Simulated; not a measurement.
# Li4H4P, PBE: a self-consistent calculation at fixed positions

Program: an electronic-structure code (development build), plane waves with its own PAW datasets. The cell is a known structure type with other elements put in, then strained and with its atoms displaced. It was generated, and needn't be a real material.

## Input

Lengths are in Å, energies in eV and positions fractional. Keys for the starting density, mixing and convergence are left out.

```yaml
crystal:
  lattice:
    - [-0.111164, 0.010757, 4.220671]
    - [3.156715, -3.290112, 2.016398]
    - [3.212293, 3.234526, -2.187697]
  atoms:
    - { symbol: Li, position: [0.22364, 0.181311, 0.622111] }
    - { symbol: Li, position: [0.394035, 0.364578, 0.194753] }
    - { symbol: Li, position: [0.787228, 0.828971, 0.406572] }
    - { symbol: Li, position: [0.631757, 0.589991, 0.822439] }
    - { symbol: H, position: [0.278374, 0.782284, 0.359987] }
    - { symbol: H, position: [0.012934, 0.635213, 0.752073] }
    - { symbol: H, position: [0.691034, 0.207216, 0.650885] }
    - { symbol: H, position: [0.934528, 0.356894, 0.210348] }
    - { symbol: P, position: [0.010277, 0.958257, 0.972161] }
kpoints:
  mp_grid: { grid: [5, 4, 4], shift: [0.5, 0.5, 0.5] }
magnetization:
  spin_polarized: false
scf:
  occupations: { method: fermi_dirac }
  lower_state_search: "off"
hamiltonian:
  pseudopotentials: { kind: paw }
  xc: pbe
total_charge: 1
basis:
  ecutwfc: 420
```

## Result

- Free energy: -1642.4563 eV per cell, -182.4951 eV per atom (its zero depends on the PAW datasets)
- Energy extrapolated to zero smearing: -1642.4544 eV per cell
- Valence electrons: 20
- k-points at the start of the run: 40
- Spin: not polarised

Electrons near each atom are the smooth valence density's integral over a sphere (radii in Å: Li 1.40, H 0.66, P 1.39). The spheres may overlap, only waves up to 11 Å⁻¹ are summed, and the values aren't ionic charges.

| Atom | Electrons |
|---|---|
| Li 1 | 2.62 |
| Li 2 | 2.57 |
| Li 3 | 2.68 |
| Li 4 | 2.69 |
| H 5 | 0.60 |
| H 6 | 0.64 |
| H 7 | 0.63 |
| H 8 | 0.60 |
| P 9 | 4.22 |

Long-wave Fourier components of the smooth valence density, as its integral over the cell times exp(-iG·r), in electrons:

| h k l | d, Å | Re | Im |
|---|---|---|---|
| 0 1 0 | 4.598 | 1.02 | 0.27 |
| 0 0 1 | 4.520 | 0.54 | 0.79 |
| 1 0 -1 | 3.604 | 1.85 | -0.47 |
| 1 0 0 | 3.550 | 1.23 | 0.32 |
| 1 1 -1 | 3.536 | 0.80 | -0.31 |
| 1 1 0 | 3.431 | 0.11 | 0.63 |
| 0 1 -1 | 3.267 | -0.53 | -0.04 |
| 0 1 1 | 3.181 | -1.04 | 0.33 |
| 1 -1 0 | 2.437 | 5.14 | -1.22 |
| 1 -1 -1 | 2.435 | -1.23 | -0.84 |
| 1 0 -2 | 2.407 | 5.15 | 0.18 |
| 1 1 -2 | 2.405 | -0.38 | -0.58 |
| 1 2 -1 | 2.373 | 4.82 | 0.71 |
| 1 0 1 | 2.360 | -0.97 | 0.39 |

This state isn't known to be the ground state.
